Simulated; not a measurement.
# Cr4P4, r2SCAN: a self-consistent calculation at fixed positions

Program: an electronic-structure code (development build), plane waves with its own PAW datasets. The cell is a known structure type with other elements put in, then strained and with its atoms displaced. It was generated, and needn't be a real material. It carries a charge of -2 e.

## Input

Lengths are in Å, energies in eV and positions fractional. Keys for the starting density, mixing and convergence are left out.

```yaml
crystal:
  lattice:
    - [5.892848, 0.009022, -0.012216]
    - [0.008325, 5.496719, 0.024315]
    - [-0.006844, 0.014764, 3.278715]
  atoms:
    - { symbol: Cr, position: [0.181505, 0.995891, 0.208302] }
    - { symbol: Cr, position: [0.798725, 0.989898, 0.697837] }
    - { symbol: Cr, position: [0.704354, 0.497225, 0.810765] }
    - { symbol: Cr, position: [0.345834, 0.537192, 0.275793] }
    - { symbol: P, position: [0.568356, 0.226249, 0.253182] }
    - { symbol: P, position: [0.469031, 0.817626, 0.736835] }
    - { symbol: P, position: [0.097361, 0.296801, 0.756919] }
    - { symbol: P, position: [0.897635, 0.659409, 0.25658] }
kpoints:
  mp_grid: { grid: [3, 4, 6], shift: [0.5, 0.0, 0.5] }
magnetization:
  spin_polarized: false
scf:
  occupations: { method: fermi_dirac }
  lower_state_search: "off"
hamiltonian:
  pseudopotentials: { kind: paw }
  xc: r2scan
total_charge: -2
basis:
  ecutwfc: 500
```

## Result

- Free energy: -16539.3495 eV per cell, -2067.4187 eV per atom (its zero depends on the PAW datasets)
- Energy extrapolated to zero smearing: -16539.2158 eV per cell
- Valence electrons: 78
- k-points at the start of the run: 36
- Spin: not polarised

Electrons near each atom are the smooth valence density's integral over a sphere (radii in Å: Cr 1.40, P 1.39). The spheres may overlap, only waves up to 11 Å⁻¹ are summed, and the values aren't ionic charges.

| Atom | Electrons |
|---|---|
| Cr 1 | 13.85 |
| Cr 2 | 14.08 |
| Cr 3 | 14.62 |
| Cr 4 | 14.11 |
| P 5 | 5.30 |
| P 6 | 5.38 |
| P 7 | 5.01 |
| P 8 | 5.31 |

Long-wave Fourier components of the smooth valence density, as the integral over the cell of the density times exp(-iG·r), in electrons:

| h k l | d, Å | Re | Im |
|---|---|---|---|
| 1 0 0 | 5.893 | -2.69 | 3.25 |
| 0 1 0 | 5.497 | -0.70 | 3.03 |
| 1 1 0 | 4.026 | 14.4 | -3.18 |
| 1 -1 0 | 4.013 | 13.2 | -0.41 |
| 0 0 1 | 3.279 | 1.30 | -0.75 |
| 2 0 0 | 2.946 | -21.1 | 1.28 |
| 1 0 -1 | 2.870 | 29.2 | -2.08 |
| 1 0 1 | 2.860 | -28.8 | 1.02 |
| 0 1 1 | 2.827 | -0.95 | 0.18 |
| 0 1 -1 | 2.805 | -4.29 | -1.65 |
| 0 2 0 | 2.748 | 30.2 | -2.00 |
| 2 1 0 | 2.600 | -7.60 | -6.05 |
| 2 -1 0 | 2.594 | 3.35 | -3.94 |
| 1 -1 -1 | 2.551 | 4.16 | -7.86 |

This state isn't known to be the ground state. Spin polarisation was switched off, and a magnetic state may lie much lower.
